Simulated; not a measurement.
# Mn2Ti2O6, PBE: a self-consistent calculation at fixed positions

Program: an electronic-structure code (development build), plane waves with its own PAW datasets. The cell is strained, with displaced atoms. It was generated, and needn't be a real material.

## Input

Lengths are in Å, energies in eV and positions fractional. Keys for the starting density, mixing and convergence are left out.

```yaml
crystal:
  lattice:
    - [5.179772, 0.160862, 0.015005]
    - [-2.450576, 4.493245, -0.034751]
    - [-0.078969, -3.078271, 4.644]
  atoms:
    - { symbol: Mn, position: [0.383342, 0.753939, 0.080672] }
    - { symbol: Mn, position: [0.57816, 0.217821, 0.858341] }
    - { symbol: Ti, position: [0.144399, 0.328577, 0.469782] }
    - { symbol: Ti, position: [0.853764, 0.683994, 0.531166] }
    - { symbol: O, position: [0.557017, 0.561762, 0.725807] }
    - { symbol: O, position: [0.176648, 0.779282, 0.742314] }
    - { symbol: O, position: [0.984203, 0.183148, 0.717417] }
    - { symbol: O, position: [0.42561, 0.439569, 0.224764] }
    - { symbol: O, position: [0.797862, 0.233096, 0.31114] }
    - { symbol: O, position: [0.04435, 0.864783, 0.309355] }
kpoints:
  mp_grid: { grid: [4, 5, 4], shift: [0.0, 0.0, 0.0] }
magnetization:
  spin_polarized: false
scf:
  occupations: { method: fermi_dirac }
  lower_state_search: "off"
hamiltonian:
  pseudopotentials: { kind: paw }
  xc: pbe
basis:
  ecutwfc: 420
```

## Result

- Free energy: -16202.8486 eV per cell, -1620.2849 eV per atom (its zero depends on the PAW datasets)
- Energy extrapolated to zero smearing: -16202.6169 eV per cell
- Valence electrons: 90
- k-points at the start of the run: 42
- Spin: not polarised

Electrons near each atom are the smooth valence density's integral over a sphere (radii in Å: Mn 1.40, Ti 1.40, O 0.95). The spheres may overlap, only waves up to 11 Å⁻¹ are summed, and the values aren't ionic charges.

| Atom | Electrons |
|---|---|
| Mn 1 | 14.20 |
| Mn 2 | 14.10 |
| Ti 3 | 12.65 |
| Ti 4 | 12.51 |
| O 5 | 5.71 |
| O 6 | 5.83 |
| O 7 | 5.70 |
| O 8 | 5.62 |
| O 9 | 5.86 |
| O 10 | 5.72 |

Long-wave Fourier components of the smooth valence density, as its integral over the cell times exp(-iG·r), in electrons:

| h k l | d, Å | Re | Im |
|---|---|---|---|
| 0 0 1 | 4.625 | -4.68 | 4.32 |
| 1 0 0 | 4.386 | -4.27 | -3.51 |
| 0 1 -1 | 4.354 | 0.91 | 2.32 |
| 1 -1 0 | 4.169 | -2.75 | -0.37 |
| 1 0 -1 | 3.849 | -20.3 | -2.48 |
| 0 1 0 | 3.793 | -7.22 | -0.35 |
| 1 -1 1 | 3.727 | -7.86 | -0.33 |
| 0 1 -2 | 2.779 | -25.0 | 1.96 |
| 1 0 1 | 2.774 | -29.0 | -6.74 |
| 1 -1 -1 | 2.706 | -23.0 | 2.90 |
| 1 1 -1 | 2.697 | 18.1 | 1.81 |
| 2 -1 0 | 2.586 | 18.6 | 1.32 |
| 1 -2 1 | 2.556 | 23.4 | 3.50 |
| 1 0 -2 | 2.380 | 10.5 | -4.02 |

This state isn't known to be the ground state.
